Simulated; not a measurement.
# Sn2Gd2, HSE06: a self-consistent calculation at fixed positions

Program: an electronic-structure code (development build), plane waves with its own PAW datasets. The cell is a known structure type with other elements put in, at an estimated volume. It was generated, and needn't be a real material.

## Input

Lengths are in Å, energies in eV and positions fractional. Keys for the starting density, mixing and convergence are left out.

```yaml
crystal:
  lattice:
    - [4.5073627, 0.0, 0.0]
    - [0.0, 4.5073627, 0.0]
    - [0.0, 0.0, 5.70818377]
  atoms:
    - { symbol: Sn, position: [0.0, 0.5, 0.2342], spin: 0.0 }
    - { symbol: Sn, position: [0.5, 0.0, 0.7658], spin: 0.0 }
    - { symbol: Gd, position: [0.0, 0.0, 0.0], spin: 7.0 }
    - { symbol: Gd, position: [0.5, 0.5, 0.0], spin: 7.0 }
kpoints:
  mp_grid: { grid: [4, 4, 3], shift: [0, 0, 0] }
magnetization:
  spin_polarized: true
scf:
  occupations: { method: fermi_dirac, width: 0.0238 }
hamiltonian:
  pseudopotentials: { kind: paw }
  xc: hse06
basis:
  ecutwfc: 420
```

## Result

- Free energy: -30718.9636 eV per cell, -7679.7409 eV per atom (its zero depends on the PAW datasets)
- Energy extrapolated to zero smearing: -30718.9628 eV per cell
- Valence electrons: 64
- k-points at the start of the run: 12
- Spin: collinear
- Total spin moment of the cell: about 15.1 μB

Electrons near each atom are the smooth valence density's integral over a sphere (radii in Å: Sn 1.40, Gd 1.40). The spheres may overlap, only waves up to 11 Å⁻¹ are summed, and the values aren't ionic charges. The spin moments are the program's own, from other spheres that don't overlap.

| Atom | Electrons | Spin moment, μB |
|---|---|---|
| Sn 1 | 12.75 | -0.01 |
| Sn 2 | 12.75 | -0.01 |
| Gd 3 | 16.32 | 7.14 |
| Gd 4 | 16.32 | 7.14 |

Long-wave Fourier components of the smooth valence density, as its integral over the cell times exp(-iG·r), in electrons:

| h k l | d, Å | Re | Im |
|---|---|---|---|
| 0 0 1 | 5.708 | 32.5 | 0.00 |
| 0 1 1 | 3.538 | 0.00 | 18.5 |
| 0 1 -1 | 3.538 | 0.00 | -18.5 |
| 1 0 1 | 3.538 | 0.00 | -18.5 |
| 1 0 -1 | 3.538 | 0.00 | 18.5 |
| 1 1 0 | 3.187 | 4.67 | 0.00 |
| 1 -1 0 | 3.187 | 4.67 | 0.00 |
| 0 0 2 | 2.854 | 4.93 | 0.00 |
| 1 1 1 | 2.783 | 17.7 | 0.00 |
| 1 1 -1 | 2.783 | 17.7 | 0.00 |
| 1 -1 1 | 2.783 | 17.7 | 0.00 |
| 1 -1 -1 | 2.783 | 17.7 | 0.00 |
| 0 1 2 | 2.411 | 0.00 | 2.86 |
| 0 1 -2 | 2.411 | 0.00 | -2.86 |

This state isn't known to be the ground state.
